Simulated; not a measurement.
# Ru4Th2, a composed functional: a self-consistent calculation at fixed positions

Program: an electronic-structure code (development build), plane waves with its own PAW datasets. The cell matches entry 1537794 of the Crystallography Open Database, at 1.016 times its volume per atom.

## Input

Lengths are in Å, energies in eV and positions fractional. Keys for the starting density, mixing and convergence are left out.

```yaml
crystal:
  lattice:
    - [0.0, 3.846589, 3.846589]
    - [3.846589, 0.0, 3.846589]
    - [3.846589, 3.846589, 0.0]
  atoms:
    - { symbol: Ru, position: [0.625, 0.625, 0.625] }
    - { symbol: Ru, position: [0.125, 0.625, 0.625] }
    - { symbol: Ru, position: [0.625, 0.625, 0.125] }
    - { symbol: Ru, position: [0.625, 0.125, 0.625] }
    - { symbol: Th, position: [0.0, 0.0, 0.0] }
    - { symbol: Th, position: [0.25, 0.25, 0.25] }
kpoints:
  mp_grid: { grid: [4, 4, 4], shift: [0.0, 0.0, 0.0] }
magnetization:
  spin_polarized: false
scf:
  occupations: { method: gaussian, width: 0.1277 }
  lower_state_search: "off"
hamiltonian:
  pseudopotentials: { kind: paw }
  xc: { exchange: { slater: 0.56, b88: 0.44 }, correlation: vwn5 }
basis:
  ecutwfc: 420
```

## Result

- Free energy: -49566.4257 eV per cell, -8261.0710 eV per atom (its zero depends on the PAW datasets)
- Energy extrapolated to zero smearing: -49566.3961 eV per cell
- Valence electrons: 88
- k-points at the start of the run: 8
- Spin: not polarised

Electrons near each atom are the smooth valence density's integral over a sphere (radii in Å: Ru 1.40, Th 1.40). The spheres may overlap, only waves up to 11 Å⁻¹ are summed, and the values aren't ionic charges.

| Atom | Electrons |
|---|---|
| Ru 1 | 15.25 |
| Ru 2 | 15.25 |
| Ru 3 | 15.25 |
| Ru 4 | 15.25 |
| Th 5 | 8.72 |
| Th 6 | 8.72 |

Long-wave Fourier components of the smooth valence density, as its integral over the cell times exp(-iG·r), in electrons:

| h k l | d, Å | Re | Im |
|---|---|---|---|
| 0 0 1 | 4.442 | -10.9 | 10.9 |
| 0 1 0 | 4.442 | -10.9 | 10.9 |
| 1 0 0 | 4.442 | -10.9 | 10.9 |
| 1 1 1 | 4.442 | -10.9 | -10.9 |
| 1 2 1 | 2.720 | 6.02 | 0.00 |
| 2 1 1 | 2.720 | 6.02 | 0.00 |
| 0 1 -1 | 2.720 | 6.02 | 0.00 |
| 1 0 -1 | 2.720 | 6.02 | 0.00 |
| 1 1 2 | 2.720 | 6.02 | 0.00 |
| 1 -1 0 | 2.720 | 6.02 | 0.00 |
| 0 1 2 | 2.320 | 12.2 | 12.2 |
| 0 2 1 | 2.320 | 12.2 | 12.2 |
| 1 0 2 | 2.320 | 12.2 | 12.2 |
| 1 1 -1 | 2.320 | 12.2 | -12.2 |

This state isn't known to be the ground state.
